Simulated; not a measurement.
# F6CuSn, r2SCAN +U: a self-consistent calculation at fixed positions

Program: an electronic-structure code (development build), plane waves with its own PAW datasets. The cell is strained, with displaced atoms. It was generated, and needn't be a real material.

## Input

Lengths are in Å, energies in eV and positions fractional. Keys for the starting density, mixing and convergence are left out.

```yaml
crystal:
  lattice:
    - [2.592101, 4.634088, -0.080281]
    - [-2.637583, 4.660347, -0.046549]
    - [-2.652713, 1.496443, 4.59297]
  atoms:
    - { symbol: F, position: [0.418579, 0.574336, 0.257909] }
    - { symbol: F, position: [0.038803, 0.198568, 0.242096] }
    - { symbol: F, position: [0.786574, 0.798883, 0.237888] }
    - { symbol: F, position: [0.586397, 0.446282, 0.730182] }
    - { symbol: F, position: [0.978361, 0.816005, 0.743387] }
    - { symbol: F, position: [0.178939, 0.235098, 0.726142] }
    - { symbol: Cu, position: [0.513974, 0.95242, 0.532091] }
    - { symbol: Sn, position: [0.960568, 0.051006, 0.98207] }
kpoints:
  mp_grid: { grid: [4, 5, 4], shift: [0.0, 0.0, 0.5] }
magnetization:
  spin_polarized: true
scf:
  occupations: { method: fermi_dirac }
hamiltonian:
  pseudopotentials: { kind: paw }
  xc: r2scan
  hubbard:
    projectors: all-electron-ortho-atomic
    sites: [{ species: Cu, l: d, u_eff: 3.01 }]
basis:
  ecutwfc: 500
```

## Result

- Free energy: -17526.4079 eV per cell, -2190.8010 eV per atom (its zero depends on the PAW datasets)
- Energy extrapolated to zero smearing: -17526.4056 eV per cell
- Valence electrons: 75
- k-points at the start of the run: 40
- Spin: collinear
- Total spin moment of the cell: about 1.0 μB

Electrons near each atom are the smooth valence density's integral over a sphere (radii in Å: F 0.96, Cu 1.40, Sn 1.40). The spheres may overlap, only waves up to 11 Å⁻¹ are summed, and the values aren't ionic charges. The spin moments are the program's own, from other spheres that don't overlap.

| Atom | Electrons | Spin moment, μB |
|---|---|---|
| F 1 | 6.67 | 0.01 |
| F 2 | 6.69 | 0.05 |
| F 3 | 6.69 | 0.02 |
| F 4 | 6.82 | 0.01 |
| F 5 | 6.65 | 0.06 |
| F 6 | 6.69 | 0.02 |
| Cu 7 | 17.53 | 0.82 |
| Sn 8 | 12.67 | 0.00 |

Eigenvalues of the Hubbard occupation matrices (spin up; spin down):

- Cu 7 3d: 0.99 0.99 0.99 0.99 0.99; 0.19 0.99 0.99 1.00 1.00

Long-wave Fourier components of the smooth valence density, as its integral over the cell times exp(-iG·r), in electrons:

| h k l | d, Å | Re | Im |
|---|---|---|---|
| 0 0 1 | 4.596 | -7.23 | 4.24 |
| 1 1 0 | 4.440 | -1.80 | -5.35 |
| 0 1 1 | 4.341 | 0.30 | -3.64 |
| 1 0 0 | 4.278 | -0.68 | 3.73 |
| 1 0 -1 | 3.835 | 22.4 | 2.39 |
| 0 1 0 | 3.817 | 19.3 | 1.93 |
| 1 1 1 | 3.803 | 19.9 | 1.84 |
| 1 1 -1 | 2.806 | 23.1 | 3.49 |
| 0 1 2 | 2.750 | 23.3 | -2.58 |
| 1 0 1 | 2.712 | 23.0 | 0.69 |
| 1 2 1 | 2.677 | 10.9 | 2.18 |
| 2 1 0 | 2.653 | 4.60 | 2.88 |
| 1 -1 -1 | 2.615 | 3.51 | 1.11 |
| 1 0 -2 | 2.383 | -9.99 | -2.86 |

This state isn't known to be the ground state.
